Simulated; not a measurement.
# Cu4O8Cs4Ni, r2SCAN +U: a self-consistent calculation at fixed positions

Program: an electronic-structure code (development build), plane waves with its own PAW datasets. The cell is a crystal's, with a point defect. It was generated, and needn't be a real material.

## Input

Lengths are in Å, energies in eV and positions fractional. Keys for the starting density, mixing and convergence are left out.

```yaml
crystal:
  lattice:
    - [7.946119, 6.191424, 0.025072]
    - [2.599919, -6.128749, -0.023059]
    - [-0.001047, -0.020992, -5.39292]
  atoms:
    - { symbol: Cu, position: [0.000438, 0.995472, 0.744675], spin: 1.0 }
    - { symbol: Cu, position: [0.501691, 0.496251, 0.751073], spin: 1.0 }
    - { symbol: Cu, position: [0.000608, 0.002483, 0.245347], spin: 1.0 }
    - { symbol: Cu, position: [0.498549, 0.497538, 0.248108], spin: 1.0 }
    - { symbol: O, position: [0.048191, 0.843071, 0.00137], spin: 0.0 }
    - { symbol: O, position: [0.550804, 0.339323, 0.003011], spin: 0.0 }
    - { symbol: O, position: [0.450681, 0.654959, 0.500535], spin: 0.0 }
    - { symbol: O, position: [0.944937, 0.150481, 0.497245], spin: 0.0 }
    - { symbol: O, position: [0.450861, 0.657095, 0.0047], spin: 0.0 }
    - { symbol: O, position: [0.948773, 0.153593, 4.1e-05], spin: 0.0 }
    - { symbol: O, position: [0.051439, 0.854035, 0.500361], spin: 0.0 }
    - { symbol: O, position: [0.550489, 0.340705, 0.49576], spin: 0.0 }
    - { symbol: Cs, position: [0.161539, 0.525856, 0.748447], spin: 0.0 }
    - { symbol: Cs, position: [0.657276, 0.018995, 0.750584], spin: 0.0 }
    - { symbol: Cs, position: [0.340838, 0.979236, 0.251519], spin: 0.0 }
    - { symbol: Cs, position: [0.841427, 0.478962, 0.24558], spin: 0.0 }
    - { symbol: Ni, position: [0.798766, 0.982985, 0.242268], spin: 2.0 }
kpoints:
  mp_grid: { grid: [2, 3, 4], shift: [0.0, 0.5, 0.5] }
magnetization:
  spin_polarized: true
scf:
  occupations: { method: fermi_dirac, width: 0.1284 }
hamiltonian:
  pseudopotentials: { kind: paw }
  xc: r2scan
  hubbard:
    projectors: all-electron-ortho-atomic
    sites:
      - { species: Cu, l: d, u_eff: 2.93 }
      - { species: Ni, l: d, u_eff: 4.22 }
basis:
  ecutwfc: 500
```

## Result

- Free energy: -59652.4035 eV per cell, -3508.9649 eV per atom (its zero depends on the PAW datasets)
- Energy extrapolated to zero smearing: -59652.2997 eV per cell
- Valence electrons: 178
- k-points at the start of the run: 12
- Spin: collinear
- Total spin moment of the cell: about 2.0 μB

Electrons near each atom are the smooth valence density's integral over a sphere (radii in Å: Cu 1.40, O 0.95, Cs 1.40, Ni 1.38). The spheres may overlap, only waves up to 11 Å⁻¹ are summed, and the values aren't ionic charges. The spin moments are the program's own, from other spheres that don't overlap.

| Atom | Electrons | Spin moment, μB |
|---|---|---|
| Cu 1 | 19.87 | 0.27 |
| Cu 2 | 19.62 | 0.14 |
| Cu 3 | 20.39 | 0.29 |
| Cu 4 | 19.79 | 0.01 |
| O 5 | 5.64 | 0.04 |
| O 6 | 5.62 | 0.00 |
| O 7 | 5.62 | 0.00 |
| O 8 | 5.68 | 0.06 |
| O 9 | 5.62 | 0.00 |
| O 10 | 5.69 | 0.05 |
| O 11 | 5.67 | 0.04 |
| O 12 | 5.62 | 0.00 |
| Cs 13 | 6.69 | 0.00 |
| Cs 14 | 6.70 | 0.01 |
| Cs 15 | 6.70 | 0.00 |
| Cs 16 | 6.70 | 0.00 |
| Ni 17 | 17.60 | 0.90 |

Long-wave Fourier components of the smooth valence density, as its integral over the cell times exp(-iG·r), in electrons:

| h k l | d, Å | Re | Im |
|---|---|---|---|
| 1 0 0 | 9.733 | 5.03 | 16.7 |
| 0 1 0 | 6.432 | 17.4 | 1.45 |
| 1 -1 0 | 6.144 | 71.9 | 14.0 |
| 0 0 1 | 5.393 | 1.12 | -16.8 |
| 2 0 0 | 4.867 | 80.4 | 9.21 |
| 1 1 0 | 4.825 | 95.9 | 16.7 |
| 1 0 -1 | 4.724 | -14.8 | 5.65 |
| 1 0 1 | 4.710 | 14.9 | -3.70 |
| 2 -1 0 | 4.476 | -11.2 | 10.5 |
| 0 1 1 | 4.145 | 0.67 | -14.9 |
| 0 1 -1 | 4.121 | -0.72 | 15.3 |
| 1 -1 -1 | 4.069 | -0.19 | 6.79 |
| 1 -1 1 | 4.038 | 0.59 | -5.72 |
| 2 0 -1 | 3.619 | -24.2 | -11.1 |

This state isn't known to be the ground state.
